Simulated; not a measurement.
# Y2BaNiO5, LDA: a self-consistent calculation at fixed positions

Program: an electronic-structure code (development build), plane waves with its own PAW datasets. The cell is a slab in vacuum. It was generated, and needn't be a real material.

## Input

Lengths are in Å, energies in eV and positions fractional. Keys for the starting density, mixing and convergence are left out.

```yaml
crystal:
  lattice:
    - [3.688285, 0.0, 0.0]
    - [0.000226, -6.135156, 0.0]
    - [0.0, 0.0, 21.27898397]
  atoms:
    - { symbol: "Y", position: [0.571033, 0.916562, 0.4871745] }
    - { symbol: "Y", position: [0.091152, 0.42798, 0.43840514] }
    - { symbol: Ba, position: [0.571247, 0.387142, 0.59697571] }
    - { symbol: Ni, position: [0.074398, 0.855305, 0.5964959] }
    - { symbol: O, position: [0.555879, 0.172559, 0.39945516] }
    - { symbol: O, position: [0.56107, 0.661503, 0.40227435] }
    - { symbol: O, position: [0.048778, 0.119961, 0.51246807] }
    - { symbol: O, position: [0.065712, 0.679518, 0.51878474] }
    - { symbol: O, position: [0.56828, 0.890988, 0.60054484] }
kpoints:
  mp_grid: { grid: [5, 3, 1], shift: [0.5, 0.0, 0.0] }
magnetization:
  spin_polarized: false
scf:
  occupations: { method: fermi_dirac }
  lower_state_search: "off"
hamiltonian:
  pseudopotentials: { kind: paw }
  xc: lda
efield:
  axis: 3
  dipole_correction: true
basis:
  ecutwfc: 420
```

## Result

- Free energy: -21825.6677 eV per cell, -2425.0742 eV per atom (its zero depends on the PAW datasets)
- Energy extrapolated to zero smearing: -21825.5374 eV per cell
- Valence electrons: 80
- k-points at the start of the run: 8
- Spin: not polarised

Electrons near each atom are the smooth valence density's integral over a sphere (radii in Å: Y 1.40, Ba 1.40, Ni 1.38, O 0.95). The spheres may overlap, only waves up to 11 Å⁻¹ are summed, and the values aren't ionic charges.

| Atom | Electrons |
|---|---|
| Y 1 | 8.97 |
| Y 2 | 8.78 |
| Ba 3 | 7.31 |
| Ni 4 | 18.10 |
| O 5 | 5.40 |
| O 6 | 5.45 |
| O 7 | 5.60 |
| O 8 | 5.61 |
| O 9 | 5.62 |

Long-wave Fourier components of the smooth valence density, as its integral over the cell times exp(-iG·r), in electrons:

| h k l | d, Å | Re | Im |
|---|---|---|---|
| 0 0 1 | 21.279 | -69.8 | 8.39 |
| 0 0 2 | 10.639 | 43.6 | -12.7 |
| 0 0 3 | 7.093 | -12.2 | 11.2 |
| 0 1 0 | 6.135 | 10.4 | 13.8 |
| 0 1 1 | 5.895 | -17.8 | -3.97 |
| 0 1 -1 | 5.895 | -0.69 | -19.6 |
| 0 0 4 | 5.320 | -12.5 | -5.04 |
| 0 1 2 | 5.315 | 20.2 | -6.43 |
| 0 1 -2 | 5.315 | -7.81 | 19.7 |
| 0 1 3 | 4.640 | -17.1 | 13.8 |
| 0 1 -3 | 4.640 | 11.9 | -14.3 |
| 0 0 5 | 4.256 | 23.3 | -2.75 |
| 0 1 4 | 4.019 | 10.2 | -15.5 |
| 0 1 -4 | 4.019 | -10.3 | 5.76 |

This state isn't known to be the ground state.
